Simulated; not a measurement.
# Sm2B2Ag6, PBE +U: a self-consistent calculation at fixed positions

Program: an electronic-structure code (development build), plane waves with its own PAW datasets. The cell is a known structure type with other elements put in, at an estimated volume. It was generated, and needn't be a real material.

## Input

Lengths are in Å, energies in eV and positions fractional. Keys for the starting density, mixing and convergence are left out.

```yaml
crystal:
  lattice:
    - [4.50031666, 0.0, 4.50031666]
    - [0.0, 4.50031666, 0.0]
    - [4.50031666, 0.0, -4.50031666]
  atoms:
    - { symbol: Sm, position: [0.0, 0.0, 0.0], spin: 5.0 }
    - { symbol: Sm, position: [0.5, 0.0, 0.5], spin: 5.0 }
    - { symbol: B, position: [0.0, 0.5, 0.5], spin: 0.0 }
    - { symbol: B, position: [0.5, 0.5, 0.0], spin: 0.0 }
    - { symbol: Ag, position: [0.25, 0.5, 0.75], spin: 0.0 }
    - { symbol: Ag, position: [0.75, 0.5, 0.25], spin: 0.0 }
    - { symbol: Ag, position: [0.0, 0.0, 0.5], spin: 0.0 }
    - { symbol: Ag, position: [0.5, 0.0, 0.0], spin: 0.0 }
    - { symbol: Ag, position: [0.25, 0.5, 0.25], spin: 0.0 }
    - { symbol: Ag, position: [0.75, 0.5, 0.75], spin: 0.0 }
kpoints:
  mp_grid: { grid: [3, 4, 3], shift: [0.5, 0.5, 0.5] }
magnetization:
  spin_polarized: true
scf:
  occupations: { method: cold, width: 0.0197 }
hamiltonian:
  pseudopotentials: { kind: paw }
  xc: pbe
  hubbard:
    projectors: all-electron-ortho-atomic
    sites: [{ species: Sm, l: f, u_eff: 4.86 }]
basis:
  ecutwfc: 420
```

## Result

- Free energy: -62342.2109 eV per cell, -6234.2211 eV per atom (its zero depends on the PAW datasets)
- Energy extrapolated to zero smearing: -62342.2112 eV per cell
- Valence electrons: 152
- k-points at the start of the run: 18 (the crystal's symmetry wasn't imposed)
- Spin: collinear
- Total spin moment of the cell: about 12.4 μB

Electrons near each atom are the smooth valence density's integral over a sphere (radii in Å: Sm 1.40, B 1.15, Ag 1.40). The spheres may overlap, only waves up to 11 Å⁻¹ are summed, and the values aren't ionic charges. The spin moments are the program's own, from other spheres that don't overlap.

| Atom | Electrons | Spin moment, μB |
|---|---|---|
| Sm 1 | 13.84 | 5.91 |
| Sm 2 | 13.84 | 5.91 |
| B 3 | 2.81 | 0.00 |
| B 4 | 2.81 | 0.00 |
| Ag 5 | 18.22 | 0.01 |
| Ag 6 | 18.22 | 0.01 |
| Ag 7 | 18.22 | 0.00 |
| Ag 8 | 18.22 | 0.00 |
| Ag 9 | 18.22 | 0.01 |
| Ag 10 | 18.22 | 0.01 |

Long-wave Fourier components of the smooth valence density, as its integral over the cell times exp(-iG·r), in electrons:

| h k l | d, Å | Re | Im |
|---|---|---|---|
| 0 1 0 | 4.500 | -12.1 | 0.00 |
| 1 0 1 | 4.500 | -12.1 | 0.00 |
| 1 0 -1 | 4.500 | -12.1 | 0.00 |
| 0 0 2 | 3.182 | -4.63 | 0.00 |
| 1 1 1 | 3.182 | -4.65 | 0.00 |
| 1 1 -1 | 3.182 | -4.65 | 0.00 |
| 1 -1 1 | 3.182 | -4.65 | 0.00 |
| 1 -1 -1 | 3.182 | -4.65 | 0.00 |
| 2 0 0 | 3.182 | -4.63 | 0.00 |
| 0 1 2 | 2.598 | 80.4 | 0.00 |
| 0 1 -2 | 2.598 | 80.4 | 0.00 |
| 2 1 0 | 2.598 | 80.4 | 0.00 |
| 2 -1 0 | 2.598 | 80.4 | 0.00 |
| 0 2 0 | 2.250 | 71.9 | 0.00 |

This state isn't known to be the ground state. An open f shell has many self-consistent states, and a run often ends in a higher one.
